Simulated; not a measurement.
# Zn6Cu4Cs2, LDA +U: a self-consistent calculation at fixed positions

Program: an electronic-structure code (development build), plane waves with its own PAW datasets. The cell is a known structure type with other elements put in, then strained and with its atoms displaced. It was generated, and needn't be a real material.

## Input

Lengths are in Å, energies in eV and positions fractional. Keys for the starting density, mixing and convergence are left out.

```yaml
crystal:
  lattice:
    - [4.356447, 5.516904, -0.013616]
    - [4.474081, -5.610898, -0.032976]
    - [0.026931, -0.008942, -5.081966]
  atoms:
    - { symbol: Zn, position: [0.599502, 0.84395, 0.779092] }
    - { symbol: Zn, position: [0.384999, 0.152152, 0.231055] }
    - { symbol: Zn, position: [0.833922, 0.601592, 0.222573] }
    - { symbol: Zn, position: [0.164052, 0.40188, 0.768947] }
    - { symbol: Zn, position: [0.136874, 0.882696, 0.747596] }
    - { symbol: Zn, position: [0.889977, 0.137261, 0.262501] }
    - { symbol: Cu, position: [0.844575, 0.851551, 0.020335] }
    - { symbol: Cu, position: [0.157514, 0.165533, 0.474196] }
    - { symbol: Cu, position: [0.162072, 0.114591, 0.992153] }
    - { symbol: Cu, position: [0.873825, 0.85333, 0.470209] }
    - { symbol: Cs, position: [0.657835, 0.32679, 0.749842] }
    - { symbol: Cs, position: [0.324163, 0.694916, 0.252843] }
kpoints:
  mp_grid: { grid: [3, 3, 4], shift: [0.0, 0.5, 0.0] }
magnetization:
  spin_polarized: false
scf:
  occupations: { method: methfessel_paxton, width: 0.0563 }
  lower_state_search: "off"
hamiltonian:
  pseudopotentials: { kind: paw }
  xc: lda
  hubbard: { projectors: atomic, sites: [{ species: Cu, l: d, u_eff: 4.67 }] }
basis:
  ecutwfc: 420
```

## Result

- Free energy: -56701.5087 eV per cell, -4725.1257 eV per atom (its zero depends on the PAW datasets)
- Energy extrapolated to zero smearing: -56701.5087 eV per cell
- Valence electrons: 166
- k-points at the start of the run: 19
- Spin: not polarised

Electrons near each atom are the smooth valence density's integral over a sphere (radii in Å: Zn 1.40, Cu 1.40, Cs 1.40). The spheres may overlap, only waves up to 11 Å⁻¹ are summed, and the values aren't ionic charges.

| Atom | Electrons |
|---|---|
| Zn 1 | 11.34 |
| Zn 2 | 11.97 |
| Zn 3 | 11.58 |
| Zn 4 | 11.18 |
| Zn 5 | 11.65 |
| Zn 6 | 11.56 |
| Cu 7 | 19.25 |
| Cu 8 | 19.23 |
| Cu 9 | 19.39 |
| Cu 10 | 18.95 |
| Cs 11 | 6.71 |
| Cs 12 | 6.75 |

Eigenvalues of the Hubbard occupation matrices (for one spin):

- Cu 7 3d: 0.99 0.99 0.99 0.99 0.99
- Cu 8 3d: 0.99 0.99 0.99 0.99 0.99
- Cu 9 3d: 0.99 0.99 0.99 0.99 0.99
- Cu 10 3d: 0.99 0.99 0.99 0.99 0.99

Long-wave Fourier components of the smooth valence density, as its integral over the cell times exp(-iG·r), in electrons:

| h k l | d, Å | Re | Im |
|---|---|---|---|
| 0 1 0 | 6.988 | 48.6 | 1.19 |
| 1 0 0 | 6.846 | 44.7 | -5.16 |
| 1 -1 0 | 5.563 | 64.8 | -6.56 |
| 0 0 1 | 5.082 | 5.42 | -7.31 |
| 1 1 0 | 4.414 | -25.4 | -3.28 |
| 0 1 1 | 4.130 | -4.42 | 0.72 |
| 1 0 1 | 4.092 | 8.21 | -4.29 |
| 0 1 -1 | 4.090 | 10.2 | 8.61 |
| 1 0 -1 | 4.069 | -16.2 | 8.27 |
| 1 -1 -1 | 3.758 | 11.4 | 4.01 |
| 1 -1 1 | 3.746 | -10.9 | -10.6 |
| 0 2 0 | 3.494 | -20.9 | 1.36 |
| 1 -2 0 | 3.445 | 36.6 | -4.47 |
| 2 0 0 | 3.423 | -27.3 | 1.59 |

This state isn't known to be the ground state.
